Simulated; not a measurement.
# CdWO6Sr2, r2SCAN: a self-consistent calculation at fixed positions

Program: an electronic-structure code (development build), plane waves with its own PAW datasets. The cell is a known structure type with other elements put in, then strained and with its atoms displaced. It was generated, and needn't be a real material.

## Input

Lengths are in Å, energies in eV and positions fractional. Keys for the starting density, mixing and convergence are left out.

```yaml
crystal:
  lattice:
    - [0.003181, 4.002542, 4.00277]
    - [4.002551, 0.001806, 4.004145]
    - [3.999468, 4.000834, 0.004889]
  atoms:
    - { symbol: Cd, position: [0.481416, 0.495417, 0.512631] }
    - { symbol: W, position: [0.007659, 0.990974, 0.994437] }
    - { symbol: O, position: [0.719742, 0.29384, 0.264252] }
    - { symbol: O, position: [0.268787, 0.715097, 0.281906] }
    - { symbol: O, position: [0.278759, 0.728601, 0.728544] }
    - { symbol: O, position: [0.713801, 0.266139, 0.73182] }
    - { symbol: O, position: [0.26734, 0.273194, 0.727843] }
    - { symbol: O, position: [0.738462, 0.733218, 0.272628] }
    - { symbol: Sr, position: [0.253662, 0.257, 0.240515] }
    - { symbol: Sr, position: [0.770749, 0.74629, 0.735088] }
kpoints:
  mp_grid: { grid: [4, 4, 4], shift: [0.5, 0.5, 0.5] }
magnetization:
  spin_polarized: false
scf:
  occupations: { method: cold, width: 0.0539 }
  lower_state_search: "off"
hamiltonian:
  pseudopotentials: { kind: paw }
  xc: r2scan
basis:
  ecutwfc: 500
```

## Result

- Free energy: -29183.5181 eV per cell, -2918.3518 eV per atom (its zero depends on the PAW datasets)
- Energy extrapolated to zero smearing: -29183.5179 eV per cell
- Valence electrons: 90
- k-points at the start of the run: 32
- Spin: not polarised

Electrons near each atom are the smooth valence density's integral over a sphere (radii in Å: Cd 1.40, W 1.40, O 0.95, Sr 1.40). The spheres may overlap, only waves up to 11 Å⁻¹ are summed, and the values aren't ionic charges.

| Atom | Electrons |
|---|---|
| Cd 1 | 21.70 |
| W 2 | 12.11 |
| O 3 | 5.77 |
| O 4 | 5.81 |
| O 5 | 5.81 |
| O 6 | 5.78 |
| O 7 | 5.86 |
| O 8 | 5.71 |
| Sr 9 | 8.01 |
| Sr 10 | 8.02 |

Long-wave Fourier components of the smooth valence density, as the integral over the cell of the density times exp(-iG·r), in electrons:

| h k l | d, Å | Re | Im |
|---|---|---|---|
| 1 1 1 | 4.623 | -10.4 | -0.72 |
| 0 1 0 | 4.620 | -12.1 | 0.13 |
| 1 0 0 | 4.618 | -10.3 | -2.49 |
| 0 0 1 | 4.615 | -10.9 | 1.65 |
| 1 1 0 | 4.001 | 23.0 | 4.29 |
| 1 0 1 | 4.001 | 23.4 | 0.43 |
| 0 1 1 | 3.999 | 23.4 | -0.37 |
| 1 2 1 | 2.831 | 19.9 | 4.30 |
| 2 1 1 | 2.830 | 19.8 | 0.68 |
| 1 1 2 | 2.829 | 20.0 | 0.51 |
| 1 -1 0 | 2.829 | 20.4 | -0.71 |
| 0 1 -1 | 2.828 | 19.9 | -0.75 |
| 1 0 -1 | 2.826 | 19.5 | 1.80 |
| 2 2 1 | 2.414 | -5.80 | -2.35 |

This state isn't known to be the ground state.
